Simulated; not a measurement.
# Te2I2Bi2, a composed functional: a self-consistent calculation at fixed positions

Program: an electronic-structure code (development build), plane waves with its own PAW datasets. The cell is strained, with displaced atoms. It was generated, and needn't be a real material.

## Input

Lengths are in Å, energies in eV and positions fractional. Keys for the starting density, mixing and convergence are left out.

```yaml
crystal:
  lattice:
    - [6.446393, 3.765528, -0.017155]
    - [-2.111719, 3.701306, -0.036897]
    - [4.29458, -0.025931, 6.643688]
  atoms:
    - { symbol: Te, position: [0.104204, 0.171486, 0.438962] }
    - { symbol: Te, position: [0.640057, 0.747342, 0.432484] }
    - { symbol: I, position: [0.283256, 0.369092, 0.723955] }
    - { symbol: I, position: [0.849573, 0.852133, 0.706614] }
    - { symbol: Bi, position: [0.964373, 0.984165, 0.010648] }
    - { symbol: Bi, position: [0.486285, 0.561843, 0.022746] }
kpoints:
  mp_grid: { grid: [3, 5, 3], shift: [0.5, 0.0, 0.5] }
magnetization:
  spin_polarized: false
scf:
  occupations: { method: fermi_dirac }
  lower_state_search: "off"
hamiltonian:
  pseudopotentials: { kind: paw }
  xc: { exchange: r2scan, correlation: pbe }
basis:
  ecutwfc: 500
```

## Result

- Free energy: -53858.7559 eV per cell, -8976.4593 eV per atom (its zero depends on the PAW datasets)
- Energy extrapolated to zero smearing: -53858.7019 eV per cell
- Valence electrons: 96
- k-points at the start of the run: 23
- Spin: not polarised

Electrons near each atom are the smooth valence density's integral over a sphere (radii in Å: Te 1.40, I 1.40, Bi 1.40). The spheres may overlap, only waves up to 11 Å⁻¹ are summed, and the values aren't ionic charges.

| Atom | Electrons |
|---|---|
| Te 1 | 14.05 |
| Te 2 | 13.99 |
| I 3 | 15.04 |
| I 4 | 15.10 |
| Bi 5 | 12.65 |
| Bi 6 | 12.59 |

Long-wave Fourier components of the smooth valence density, as its integral over the cell times exp(-iG·r), in electrons:

| h k l | d, Å | Re | Im |
|---|---|---|---|
| 0 0 1 | 6.633 | -7.04 | 15.2 |
| 1 0 0 | 6.518 | 7.44 | 1.52 |
| 1 0 1 | 6.493 | -0.07 | 4.72 |
| 0 1 -1 | 4.077 | -5.79 | 5.04 |
| 0 1 0 | 4.036 | 4.93 | 7.04 |
| 1 0 -1 | 3.812 | -6.62 | -5.63 |
| 1 0 2 | 3.797 | -2.40 | 4.39 |
| 2 0 1 | 3.733 | -3.54 | 5.36 |
| 1 1 0 | 3.717 | -2.35 | 3.01 |
| 1 -1 1 | 3.684 | -5.12 | 6.11 |
| 0 0 2 | 3.317 | 11.2 | 2.22 |
| 1 1 -1 | 3.267 | 51.6 | 18.4 |
| 2 0 0 | 3.259 | 3.47 | 0.14 |
| 2 0 2 | 3.247 | 50.0 | -19.4 |

This state isn't known to be the ground state.
